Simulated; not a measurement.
# YSe, PBE: a self-consistent calculation at fixed positions

Program: an electronic-structure code (development build), plane waves with its own PAW datasets. The cell is a known structure type with other elements put in, then strained and with its atoms displaced. It was generated, and needn't be a real material.

## Input

Lengths are in Å, energies in eV and positions fractional. Keys for the starting density, mixing and convergence are left out.

```yaml
crystal:
  lattice:
    - [0.012056, 2.859438, 2.911639]
    - [2.921373, -0.000249, 2.923943]
    - [2.937126, 2.887496, -0.016002]
  atoms:
    - { symbol: "Y", position: [0.030781, 0.016964, 0.910691] }
    - { symbol: Se, position: [0.466227, 0.491355, 0.476641] }
kpoints:
  mp_grid: { grid: [5, 5, 5], shift: [0.0, 0.5, 0.5] }
magnetization:
  spin_polarized: false
scf:
  occupations: { method: fermi_dirac }
  lower_state_search: "off"
hamiltonian:
  pseudopotentials: { kind: paw }
  xc: pbe
basis:
  ecutwfc: 420
```

## Result

- Free energy: -9321.0795 eV per cell, -4660.5397 eV per atom (its zero depends on the PAW datasets)
- Energy extrapolated to zero smearing: -9321.0587 eV per cell
- Valence electrons: 27
- k-points at the start of the run: 63
- Spin: not polarised

Electrons near each atom are the smooth valence density's integral over a sphere (radii in Å: Y 1.40, Se 1.40). The spheres may overlap, only waves up to 11 Å⁻¹ are summed, and the values aren't ionic charges.

| Atom | Electrons |
|---|---|
| Y 1 | 8.92 |
| Se 2 | 15.22 |

Long-wave Fourier components of the smooth valence density, as its integral over the cell times exp(-iG·r), in electrons:

| h k l | d, Å | Re | Im |
|---|---|---|---|
| 0 0 1 | 3.380 | -6.58 | 1.49 |
| 0 1 0 | 3.356 | -5.81 | -1.28 |
| 1 1 1 | 3.355 | -5.00 | -3.19 |
| 1 0 0 | 3.337 | -5.62 | -3.62 |
| 1 1 0 | 2.926 | 15.2 | 1.30 |
| 0 1 1 | 2.923 | 15.1 | 4.39 |
| 1 0 1 | 2.873 | 14.5 | 5.50 |
| 1 0 -1 | 2.069 | 10.3 | -1.54 |
| 1 2 1 | 2.067 | 10.1 | 4.09 |
| 0 1 -1 | 2.060 | 10.3 | -2.58 |
| 1 1 2 | 2.059 | 8.84 | 6.46 |
| 2 1 1 | 2.040 | 9.36 | 4.85 |
| 1 -1 0 | 2.039 | 10.8 | 0.99 |
| 1 1 -1 | 1.768 | -5.30 | -2.43 |

This state isn't known to be the ground state.
